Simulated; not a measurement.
# Sc2Cd6, PBE: a self-consistent calculation at fixed positions

Program: an electronic-structure code (development build), plane waves with its own PAW datasets. The cell is strained, with displaced atoms. It was generated, and needn't be a real material.

## Input

Lengths are in Å, energies in eV and positions fractional. Keys for the starting density, mixing and convergence are left out.

```yaml
crystal:
  lattice:
    - [3.132769, 5.438036, 0.164788]
    - [-3.39576, 5.589874, 0.039943]
    - [0.095714, 0.090621, 5.061381]
  atoms:
    - { symbol: Sc, position: [0.326337, 0.349355, 0.254536] }
    - { symbol: Sc, position: [0.631804, 0.695646, 0.789318] }
    - { symbol: Cd, position: [0.834105, 0.843528, 0.280626] }
    - { symbol: Cd, position: [0.126692, 0.676392, 0.773646] }
    - { symbol: Cd, position: [0.325126, 0.843089, 0.243181] }
    - { symbol: Cd, position: [0.148792, 0.172682, 0.760812] }
    - { symbol: Cd, position: [0.82491, 0.336664, 0.239221] }
    - { symbol: Cd, position: [0.656843, 0.165739, 0.773166] }
kpoints:
  mp_grid: { grid: [4, 3, 4], shift: [0.0, 0.0, 0.0] }
magnetization:
  spin_polarized: false
scf:
  occupations: { method: fermi_dirac }
  lower_state_search: "off"
hamiltonian:
  pseudopotentials: { kind: paw }
  xc: pbe
basis:
  ecutwfc: 420
```

## Result

- Free energy: -53799.7829 eV per cell, -6724.9729 eV per atom (its zero depends on the PAW datasets)
- Energy extrapolated to zero smearing: -53799.6924 eV per cell
- Valence electrons: 142
- k-points at the start of the run: 26
- Spin: not polarised

Electrons near each atom are the smooth valence density's integral over a sphere (radii in Å: Sc 1.40, Cd 1.40). The spheres may overlap, only waves up to 11 Å⁻¹ are summed, and the values aren't ionic charges.

| Atom | Electrons |
|---|---|
| Sc 1 | 9.38 |
| Sc 2 | 9.41 |
| Cd 3 | 18.76 |
| Cd 4 | 18.77 |
| Cd 5 | 18.77 |
| Cd 6 | 18.75 |
| Cd 7 | 18.76 |
| Cd 8 | 18.76 |

Long-wave Fourier components of the smooth valence density, as its integral over the cell times exp(-iG·r), in electrons:

| h k l | d, Å | Re | Im |
|---|---|---|---|
| 0 1 0 | 5.732 | 11.3 | 0.47 |
| 1 1 0 | 5.506 | 7.73 | 2.18 |
| 1 0 0 | 5.495 | 11.5 | 1.77 |
| 0 0 1 | 5.056 | 6.72 | -0.30 |
| 1 0 1 | 3.821 | 10.2 | 1.05 |
| 0 1 -1 | 3.820 | -14.2 | -2.81 |
| 1 1 1 | 3.796 | -11.4 | -6.75 |
| 0 1 1 | 3.764 | 10.7 | -0.58 |
| 1 1 -1 | 3.656 | 16.5 | 1.32 |
| 1 0 -1 | 3.628 | -13.0 | -3.54 |
| 1 2 0 | 3.267 | -15.1 | -2.64 |
| 1 -1 0 | 3.260 | -15.1 | -1.27 |
| 2 1 0 | 3.135 | -16.1 | 4.71 |
| 0 2 0 | 2.866 | -44.2 | 4.94 |

This state isn't known to be the ground state.
